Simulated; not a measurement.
# Ba2Ir2F8, PBE: a self-consistent calculation at fixed positions

Program: an electronic-structure code (development build), plane waves with its own PAW datasets. The cell is a known structure type with other elements put in, at an estimated volume. It was generated, and needn't be a real material.

## Input

Lengths are in Å, energies in eV and positions fractional. Keys for the starting density, mixing and convergence are left out.

```yaml
crystal:
  lattice:
    - [4.217938, 0.0, 0.0]
    - [2.108969, -7.348507, 0.0]
    - [0.0, 0.0, -5.889961]
  atoms:
    - { symbol: Ba, position: [0.14581, 0.70838, 0.24417] }
    - { symbol: Ba, position: [0.85419, 0.29162, 0.74417] }
    - { symbol: Ir, position: [0.41216, 0.17568, 0.2805] }
    - { symbol: Ir, position: [0.58784, 0.82432, 0.7805] }
    - { symbol: F, position: [0.302, 0.396, 0.4826] }
    - { symbol: F, position: [0.698, 0.604, 0.9826] }
    - { symbol: F, position: [0.3329, 0.3342, 0.0107] }
    - { symbol: F, position: [0.6671, 0.6658, 0.5107] }
    - { symbol: F, position: [0.5243, 0.9514, 0.0939] }
    - { symbol: F, position: [0.4757, 0.0486, 0.5939] }
    - { symbol: F, position: [0.9202, 0.1596, 0.2853] }
    - { symbol: F, position: [0.0798, 0.8404, 0.7853] }
kpoints:
  mp_grid: { grid: [5, 3, 3], shift: [0.5, 0.5, 0.5] }
magnetization:
  spin_polarized: false
scf:
  occupations: { method: fermi_dirac }
  lower_state_search: "off"
hamiltonian:
  pseudopotentials: { kind: paw }
  xc: pbe
basis:
  ecutwfc: 420
```

## Result

- Free energy: -42239.0063 eV per cell, -3519.9172 eV per atom (its zero depends on the PAW datasets)
- Energy extrapolated to zero smearing: -42238.9519 eV per cell
- Valence electrons: 110
- k-points at the start of the run: 16
- Spin: not polarised

Electrons near each atom are the smooth valence density's integral over a sphere (radii in Å: Ba 1.40, Ir 1.40, F 0.96). The spheres may overlap, only waves up to 11 Å⁻¹ are summed, and the values aren't ionic charges.

| Atom | Electrons |
|---|---|
| Ba 1 | 7.34 |
| Ba 2 | 7.34 |
| Ir 3 | 16.33 |
| Ir 4 | 16.33 |
| F 5 | 6.75 |
| F 6 | 6.75 |
| F 7 | 6.76 |
| F 8 | 6.76 |
| F 9 | 6.78 |
| F 10 | 6.78 |
| F 11 | 6.73 |
| F 12 | 6.73 |

Long-wave Fourier components of the smooth valence density, as its integral over the cell times exp(-iG·r), in electrons:

| h k l | d, Å | Re | Im |
|---|---|---|---|
| 0 1 0 | 7.348 | 12.3 | 0.00 |
| 0 1 1 | 4.596 | -21.7 | 7.23 |
| 0 1 -1 | 4.596 | 21.7 | 7.23 |
| 1 0 0 | 4.054 | -26.1 | 0.00 |
| 1 1 0 | 4.054 | -26.1 | 0.00 |
| 0 2 0 | 3.674 | -20.2 | 0.00 |
| 1 0 1 | 3.340 | -13.2 | 3.05 |
| 1 0 -1 | 3.340 | 13.2 | 3.05 |
| 1 1 1 | 3.340 | 13.2 | -3.05 |
| 1 1 -1 | 3.340 | -13.2 | -3.05 |
| 1 2 0 | 3.196 | 6.08 | 0.00 |
| 1 -1 0 | 3.196 | 6.08 | 0.00 |
| 0 2 1 | 3.117 | -24.5 | 9.63 |
| 0 2 -1 | 3.117 | 24.5 | 9.63 |

This state isn't known to be the ground state.
